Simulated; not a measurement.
# Ir4Pr2, PBE: a self-consistent calculation at fixed positions

Program: an electronic-structure code (development build), plane waves with its own PAW datasets. The cell is a slab in vacuum. It was generated, and needn't be a real material.

## Input

Lengths are in Å, energies in eV and positions fractional. Keys for the starting density, mixing and convergence are left out.

```yaml
crystal:
  lattice:
    - [5.848501, 0.0, 0.0]
    - [2.771776, 4.864468, 0.0]
    - [0.0, 0.0, 15.214022]
  atoms:
    - { symbol: Ir, position: [0.689971, 0.716213, 0.041587] }
    - { symbol: Ir, position: [0.766403, 0.108561, 0.047366] }
    - { symbol: Ir, position: [0.156528, 0.743728, 0.052996] }
    - { symbol: Ir, position: [0.839126, 0.817339, 0.214181] }
    - { symbol: Pr, position: [0.235632, 0.150855, 0.17155] }
    - { symbol: Pr, position: [0.59325, 0.517088, 0.236384] }
kpoints:
  mp_grid: { grid: [4, 4, 1], shift: [0.0, 0.0, 0.0] }
magnetization:
  spin_polarized: false
scf:
  occupations: { method: fermi_dirac }
  lower_state_search: "off"
hamiltonian:
  pseudopotentials: { kind: paw }
  xc: pbe
basis:
  ecutwfc: 420
```

## Result

- Free energy: -61602.6774 eV per cell, -10267.1129 eV per atom (its zero depends on the PAW datasets)
- Energy extrapolated to zero smearing: -61602.1442 eV per cell
- Valence electrons: 94
- k-points at the start of the run: 10
- Spin: not polarised

Electrons near each atom are the smooth valence density's integral over a sphere (radii in Å: Ir 1.40, Pr 1.40). The spheres may overlap, only waves up to 11 Å⁻¹ are summed, and the values aren't ionic charges.

| Atom | Electrons |
|---|---|
| Ir 1 | 15.68 |
| Ir 2 | 16.08 |
| Ir 3 | 15.97 |
| Ir 4 | 15.71 |
| Pr 5 | 10.36 |
| Pr 6 | 10.46 |

Long-wave Fourier components of the smooth valence density, as the integral over the cell of the density times exp(-iG·r), in electrons:

| h k l | d, Å | Re | Im |
|---|---|---|---|
| 0 0 1 | 15.214 | 58.4 | -54.1 |
| 0 0 2 | 7.607 | 7.40 | -44.0 |
| 1 0 0 | 5.082 | 4.67 | 23.0 |
| 0 0 3 | 5.071 | 5.50 | -11.6 |
| 1 1 0 | 4.943 | 1.65 | 9.92 |
| 0 1 0 | 4.864 | 9.27 | 24.8 |
| 1 0 1 | 4.820 | 17.0 | 11.2 |
| 1 0 -1 | 4.820 | -7.22 | 15.2 |
| 1 1 1 | 4.701 | 8.21 | 11.6 |
| 1 1 -1 | 4.701 | 0.56 | 5.29 |
| 0 1 1 | 4.633 | 21.7 | 13.2 |
| 0 1 -1 | 4.633 | -2.64 | 20.1 |
| 1 0 2 | 4.225 | 8.01 | -2.51 |
| 1 0 -2 | 4.225 | -2.60 | 7.49 |

This state isn't known to be the ground state. Spin polarisation was switched off, and a magnetic state may lie much lower.
